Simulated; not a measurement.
# CdIn2Te4, PBE: a self-consistent calculation at fixed positions

Program: an electronic-structure code (development build), plane waves with its own PAW datasets. The cell is strained, with displaced atoms. It was generated, and needn't be a real material.

## Input

Lengths are in Å, energies in eV and positions fractional. Keys for the starting density, mixing and convergence are left out.

```yaml
crystal:
  lattice:
    - [0.003721, 6.195717, -0.014505]
    - [6.192096, 0.003721, 0.059422]
    - [3.03853, 3.114214, -6.171566]
  atoms:
    - { symbol: Cd, position: [0.001093, 0.997666, 0.997719] }
    - { symbol: In, position: [0.503519, 0.495494, 0.990953] }
    - { symbol: In, position: [0.75683, 0.249929, 0.499309] }
    - { symbol: Te, position: [0.370565, 0.374735, 0.734826] }
    - { symbol: Te, position: [0.60912, 0.098559, 0.261205] }
    - { symbol: Te, position: [0.905138, 0.86465, 0.734586] }
    - { symbol: Te, position: [0.110002, 0.624728, 0.28466] }
kpoints:
  mp_grid: { grid: [3, 3, 3], shift: [0.0, 0.5, 0.5] }
magnetization:
  spin_polarized: false
scf:
  occupations: { method: fermi_dirac }
  lower_state_search: "off"
hamiltonian:
  pseudopotentials: { kind: paw }
  xc: pbe
basis:
  ecutwfc: 420
```

## Result

- Free energy: -47371.9491 eV per cell, -6767.4213 eV per atom (its zero depends on the PAW datasets)
- Energy extrapolated to zero smearing: -47371.9491 eV per cell
- Valence electrons: 110
- k-points at the start of the run: 14
- Spin: not polarised

Electrons near each atom are the smooth valence density's integral over a sphere (radii in Å: Cd 1.40, In 1.40, Te 1.40). The spheres may overlap, only waves up to 11 Å⁻¹ are summed, and the values aren't ionic charges.

| Atom | Electrons |
|---|---|
| Cd 1 | 18.88 |
| In 2 | 11.47 |
| In 3 | 11.60 |
| Te 4 | 14.23 |
| Te 5 | 14.19 |
| Te 6 | 14.18 |
| Te 7 | 14.18 |

Long-wave Fourier components of the smooth valence density, as its integral over the cell times exp(-iG·r), in electrons:

| h k l | d, Å | Re | Im |
|---|---|---|---|
| 0 0 1 | 6.193 | 11.2 | 1.05 |
| 0 1 0 | 5.581 | 7.59 | -8.46 |
| 1 0 1 | 5.552 | 7.00 | -7.31 |
| 1 0 0 | 5.531 | 9.07 | 8.51 |
| 0 1 1 | 5.496 | 8.97 | 6.45 |
| 1 1 1 | 4.382 | 15.9 | 1.04 |
| 1 -1 0 | 4.377 | 15.8 | -3.46 |
| 1 -1 1 | 3.603 | 35.5 | 42.6 |
| 1 1 0 | 3.595 | 29.4 | 42.7 |
| 1 1 2 | 3.560 | 32.9 | -40.8 |
| 1 -1 -1 | 3.546 | 30.9 | -43.6 |
| 0 1 -1 | 3.466 | 6.65 | 9.06 |
| 1 0 2 | 3.443 | 7.43 | 11.0 |
| 1 0 -1 | 3.428 | 2.72 | -8.39 |

This state isn't known to be the ground state.
